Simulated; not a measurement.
# In2Ni2O5, BLYP: a self-consistent calculation at fixed positions

Program: an electronic-structure code (development build), plane waves with its own PAW datasets. The cell is a crystal's, with a point defect. It was generated, and needn't be a real material.

## Input

Lengths are in Å, energies in eV and positions fractional. Keys for the starting density, mixing and convergence are left out.

```yaml
crystal:
  lattice:
    - [3.338199, -0.044324, -0.005752]
    - [-1.707485, 2.897999, 0.010838]
    - [-0.021048, 0.033643, 11.993189]
  atoms:
    - { symbol: In, position: [0.954826, 0.977883, 0.00143] }
    - { symbol: In, position: [0.033178, 0.041155, 0.495076] }
    - { symbol: Ni, position: [0.67089, 0.30922, 0.262308] }
    - { symbol: Ni, position: [0.319899, 0.644485, 0.750387] }
    - { symbol: O, position: [0.710853, 0.355697, 0.082976] }
    - { symbol: O, position: [0.657187, 0.337144, 0.420807] }
    - { symbol: O, position: [0.349398, 0.715671, 0.918994] }
    - { symbol: O, position: [0.02338, 0.030171, 0.2624] }
    - { symbol: O, position: [0.9801, 0.005452, 0.758909] }
kpoints:
  mp_grid: { grid: [6, 6, 2], shift: [0.0, 0.0, 0.5] }
magnetization:
  spin_polarized: false
scf:
  occupations: { method: fermi_dirac }
  lower_state_search: "off"
hamiltonian:
  pseudopotentials: { kind: paw }
  xc: blyp
basis:
  ecutwfc: 420
```

## Result

- Free energy: -25766.0415 eV per cell, -2862.8935 eV per atom (its zero depends on the PAW datasets)
- Energy extrapolated to zero smearing: -25765.9368 eV per cell
- Valence electrons: 92
- k-points at the start of the run: 36
- Spin: not polarised

Electrons near each atom are the smooth valence density's integral over a sphere (radii in Å: In 1.40, Ni 1.38, O 0.95). The spheres may overlap, only waves up to 11 Å⁻¹ are summed, and the values aren't ionic charges.

| Atom | Electrons |
|---|---|
| In 1 | 11.84 |
| In 2 | 11.62 |
| Ni 3 | 18.15 |
| Ni 4 | 17.89 |
| O 5 | 5.69 |
| O 6 | 5.76 |
| O 7 | 5.70 |
| O 8 | 5.65 |
| O 9 | 5.62 |

Long-wave Fourier components of the smooth valence density, as its integral over the cell times exp(-iG·r), in electrons:

| h k l | d, Å | Re | Im |
|---|---|---|---|
| 0 0 1 | 11.993 | 3.71 | -3.31 |
| 0 0 2 | 5.997 | -13.2 | 9.18 |
| 0 0 3 | 3.998 | 3.57 | -6.61 |
| 0 0 4 | 2.998 | 43.7 | -1.75 |
| 1 -1 0 | 2.920 | 1.25 | -0.16 |
| 0 1 0 | 2.875 | 4.02 | -6.58 |
| 1 0 0 | 2.854 | 4.71 | 4.37 |
| 1 -1 -1 | 2.841 | 24.6 | 1.81 |
| 1 -1 1 | 2.834 | -30.1 | 7.74 |
| 0 1 1 | 2.799 | -29.3 | 6.14 |
| 0 1 -1 | 2.792 | 27.8 | 9.30 |
| 1 0 -1 | 2.776 | -28.2 | -0.80 |
| 1 0 1 | 2.776 | 26.6 | 0.78 |
| 1 -1 -2 | 2.631 | 16.3 | -1.75 |

This state isn't known to be the ground state.
